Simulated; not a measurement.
# In2V5, PBE: a self-consistent calculation at fixed positions

Program: an electronic-structure code (development build), plane waves with its own PAW datasets. The cell is a known structure type with other elements put in, then strained and with its atoms displaced. It was generated, and needn't be a real material.

## Input

Lengths are in Å, energies in eV and positions fractional. Keys for the starting density, mixing and convergence are left out.

```yaml
crystal:
  lattice:
    - [2.533458, 4.238142, 0.068771]
    - [-2.491564, 4.213955, 0.136852]
    - [-0.108906, -2.651814, 6.892733]
  atoms:
    - { symbol: In, position: [0.072918, 0.062035, 0.219108] }
    - { symbol: In, position: [0.949623, 0.959361, 0.775418] }
    - { symbol: V, position: [0.515411, 0.512538, 0.512177] }
    - { symbol: V, position: [0.237627, 0.177345, 0.624993] }
    - { symbol: V, position: [0.838344, 0.732103, 0.334843] }
    - { symbol: V, position: [0.370389, 0.323501, 0.061477] }
    - { symbol: V, position: [0.698322, 0.664759, 0.943659] }
kpoints:
  mp_grid: { grid: [4, 4, 3], shift: [0.5, 0.0, 0.0] }
magnetization:
  spin_polarized: false
scf:
  occupations: { method: fermi_dirac }
  lower_state_search: "off"
hamiltonian:
  pseudopotentials: { kind: paw }
  xc: pbe
basis:
  ecutwfc: 420
```

## Result

- Free energy: -25752.5302 eV per cell, -3678.9329 eV per atom (its zero depends on the PAW datasets)
- Energy extrapolated to zero smearing: -25752.3245 eV per cell
- Valence electrons: 91
- k-points at the start of the run: 24
- Spin: not polarised

Electrons near each atom are the smooth valence density's integral over a sphere (radii in Å: In 1.40, V 1.40). The spheres may overlap, only waves up to 11 Å⁻¹ are summed, and the values aren't ionic charges.

| Atom | Electrons |
|---|---|
| In 1 | 11.51 |
| In 2 | 11.46 |
| V 3 | 11.72 |
| V 4 | 11.77 |
| V 5 | 11.77 |
| V 6 | 11.72 |
| V 7 | 11.79 |

Long-wave Fourier components of the smooth valence density, as its integral over the cell times exp(-iG·r), in electrons:

| h k l | d, Å | Re | Im |
|---|---|---|---|
| 0 0 1 | 6.953 | -0.04 | -1.20 |
| 0 1 0 | 4.249 | 1.77 | 0.25 |
| 1 0 0 | 4.248 | 3.68 | 0.44 |
| 1 1 -1 | 4.100 | -7.65 | 1.01 |
| 1 0 -1 | 4.004 | -0.88 | 6.30 |
| 1 1 0 | 3.981 | -3.64 | -2.71 |
| 0 1 -1 | 3.907 | -1.01 | -3.66 |
| 0 0 2 | 3.477 | 2.14 | -3.58 |
| 0 1 1 | 3.397 | 3.89 | 3.34 |
| 1 0 1 | 3.337 | 1.58 | 0.81 |
| 1 1 -2 | 3.207 | -3.93 | 1.14 |
| 1 1 1 | 3.042 | -3.56 | 6.21 |
| 1 0 -2 | 3.005 | -3.94 | -6.50 |
| 0 1 -2 | 2.924 | -0.98 | 1.34 |

This state isn't known to be the ground state.
